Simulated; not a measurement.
# B8Rh4, PBE: a self-consistent calculation at fixed positions

Program: an electronic-structure code (development build), plane waves with its own PAW datasets. The cell is a known structure type with other elements put in, then strained and with its atoms displaced. It was generated, and needn't be a real material.

## Input

Lengths are in Å, energies in eV and positions fractional. Keys for the starting density, mixing and convergence are left out.

```yaml
crystal:
  lattice:
    - [1.428694, 2.507715, -0.00889]
    - [-1.436404, 2.512166, -0.030453]
    - [0.100323, -0.105682, 13.551335]
  atoms:
    - { symbol: B, position: [0.372748, 0.303348, 0.968806] }
    - { symbol: B, position: [0.634403, 0.684715, 0.477811] }
    - { symbol: B, position: [0.327563, 0.326589, 0.521815] }
    - { symbol: B, position: [0.65179, 0.706656, 0.023584] }
    - { symbol: B, position: [0.335682, 0.33957, 0.74284] }
    - { symbol: B, position: [0.681267, 0.675612, 0.249082] }
    - { symbol: B, position: [0.995598, 0.936023, 0.24613] }
    - { symbol: B, position: [0.045213, 0.989091, 0.751258] }
    - { symbol: Rh, position: [0.270716, 0.343202, 0.133117] }
    - { symbol: Rh, position: [0.685299, 0.684366, 0.634493] }
    - { symbol: Rh, position: [0.26877, 0.380762, 0.358832] }
    - { symbol: Rh, position: [0.634584, 0.694799, 0.855748] }
kpoints:
  mp_grid: { grid: [7, 7, 2], shift: [0.0, 0.5, 0.0] }
magnetization:
  spin_polarized: false
scf:
  occupations: { method: fermi_dirac }
  lower_state_search: "off"
hamiltonian:
  pseudopotentials: { kind: paw }
  xc: pbe
basis:
  ecutwfc: 420
```

## Result

- Free energy: -26854.9517 eV per cell, -2237.9126 eV per atom (its zero depends on the PAW datasets)
- Energy extrapolated to zero smearing: -26854.8439 eV per cell
- Valence electrons: 92
- k-points at the start of the run: 50
- Spin: not polarised

Electrons near each atom are the smooth valence density's integral over a sphere (radii in Å: B 1.15, Rh 1.40). The spheres may overlap, only waves up to 11 Å⁻¹ are summed, and the values aren't ionic charges.

| Atom | Electrons |
|---|---|
| B 1 | 3.28 |
| B 2 | 3.37 |
| B 3 | 3.39 |
| B 4 | 3.31 |
| B 5 | 3.89 |
| B 6 | 3.96 |
| B 7 | 3.98 |
| B 8 | 3.95 |
| Rh 9 | 16.96 |
| Rh 10 | 16.99 |
| Rh 11 | 16.92 |
| Rh 12 | 17.03 |

Long-wave Fourier components of the smooth valence density, as its integral over the cell times exp(-iG·r), in electrons:

| h k l | d, Å | Re | Im |
|---|---|---|---|
| 0 0 1 | 13.549 | -0.20 | 0.42 |
| 0 0 2 | 6.774 | -10.6 | -0.68 |
| 0 0 3 | 4.516 | -0.33 | -0.73 |
| 0 0 4 | 3.387 | -32.0 | -4.28 |
| 0 0 5 | 2.710 | 0.18 | -0.29 |
| 1 1 0 | 2.510 | -23.8 | -0.90 |
| 0 1 0 | 2.491 | -18.4 | 3.74 |
| 1 0 0 | 2.485 | -12.9 | -3.08 |
| 1 1 -1 | 2.475 | -19.2 | -2.44 |
| 1 1 1 | 2.461 | 19.5 | 0.44 |
| 0 1 -1 | 2.459 | 21.6 | -4.91 |
| 1 0 1 | 2.446 | -23.2 | -7.07 |
| 1 0 -1 | 2.442 | 20.2 | 4.37 |
| 0 1 1 | 2.441 | -18.2 | 2.24 |

This state isn't known to be the ground state.
